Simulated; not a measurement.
# Cl8Ge4O4, r2SCAN: a self-consistent calculation at fixed positions

Program: an electronic-structure code (development build), plane waves with its own PAW datasets. The cell is a known structure type with other elements put in, then strained and with its atoms displaced. It was generated, and needn't be a real material.

## Input

Lengths are in Å, energies in eV and positions fractional. Keys for the starting density, mixing and convergence are left out.

```yaml
crystal:
  lattice:
    - [6.196434, -0.126468, -0.004407]
    - [2.330935, 7.701855, -0.014456]
    - [1.258497, 1.435868, 8.153259]
  atoms:
    - { symbol: Cl, position: [0.442302, 0.709582, 0.090531] }
    - { symbol: Cl, position: [0.574798, 0.292887, 0.892686] }
    - { symbol: Cl, position: [0.882989, 0.878941, 0.210303] }
    - { symbol: Cl, position: [0.128545, 0.12281, 0.789841] }
    - { symbol: Ge, position: [0.109814, 0.681964, 0.101402] }
    - { symbol: Ge, position: [0.896744, 0.311696, 0.894224] }
    - { symbol: Cl, position: [0.293852, 0.120019, 0.321962] }
    - { symbol: Cl, position: [0.714688, 0.874921, 0.670432] }
    - { symbol: Cl, position: [0.739959, 0.337991, 0.423666] }
    - { symbol: Cl, position: [0.265164, 0.664239, 0.579143] }
    - { symbol: Ge, position: [0.029902, 0.328023, 0.244953] }
    - { symbol: Ge, position: [0.975526, 0.671543, 0.74731] }
    - { symbol: O, position: [0.105238, 0.502069, 0.218193] }
    - { symbol: O, position: [0.902654, 0.501056, 0.777967] }
    - { symbol: O, position: [0.04195, 0.699836, 0.924337] }
    - { symbol: O, position: [0.952358, 0.30097, 0.07384] }
kpoints:
  mp_grid: { grid: [3, 3, 3], shift: [0.5, 0.0, 0.5] }
magnetization:
  spin_polarized: false
scf:
  occupations: { method: fermi_dirac }
  lower_state_search: "off"
hamiltonian:
  pseudopotentials: { kind: paw }
  xc: r2scan
basis:
  ecutwfc: 500
```

## Result

- Free energy: -28160.8897 eV per cell, -1760.0556 eV per atom (its zero depends on the PAW datasets)
- Energy extrapolated to zero smearing: -28160.8897 eV per cell
- Valence electrons: 136
- k-points at the start of the run: 14
- Spin: not polarised

Electrons near each atom are the smooth valence density's integral over a sphere (radii in Å: Cl 1.28, Ge 1.40, O 0.95). The spheres may overlap, only waves up to 11 Å⁻¹ are summed, and the values aren't ionic charges.

| Atom | Electrons |
|---|---|
| Cl 1 | 6.28 |
| Cl 2 | 6.35 |
| Cl 3 | 6.31 |
| Cl 4 | 6.35 |
| Ge 5 | 15.74 |
| Ge 6 | 15.64 |
| Cl 7 | 6.30 |
| Cl 8 | 6.34 |
| Cl 9 | 6.24 |
| Cl 10 | 6.28 |
| Ge 11 | 15.42 |
| Ge 12 | 15.67 |
| O 13 | 6.23 |
| O 14 | 6.22 |
| O 15 | 6.12 |
| O 16 | 6.13 |

Long-wave Fourier components of the smooth valence density, as its integral over the cell times exp(-iG·r), in electrons:

| h k l | d, Å | Re | Im |
|---|---|---|---|
| 0 0 1 | 8.157 | 29.6 | 0.87 |
| 0 1 0 | 7.629 | -29.0 | 0.11 |
| 0 1 1 | 6.132 | -22.1 | -0.71 |
| 1 0 0 | 5.940 | 56.9 | -0.43 |
| 1 1 0 | 5.377 | -9.62 | -0.06 |
| 0 1 -1 | 5.141 | -1.39 | 0.02 |
| 1 0 1 | 5.037 | 4.05 | -0.18 |
| 1 1 1 | 4.998 | -1.00 | -0.29 |
| 1 0 -1 | 4.596 | 37.9 | -0.91 |
| 1 -1 0 | 4.208 | -35.3 | 0.53 |
| 1 1 -1 | 4.110 | 8.26 | -1.05 |
| 0 0 2 | 4.078 | -25.1 | -1.09 |
| 0 1 2 | 3.890 | 36.6 | 2.07 |
| 0 2 0 | 3.814 | -36.0 | -0.59 |

This state isn't known to be the ground state.
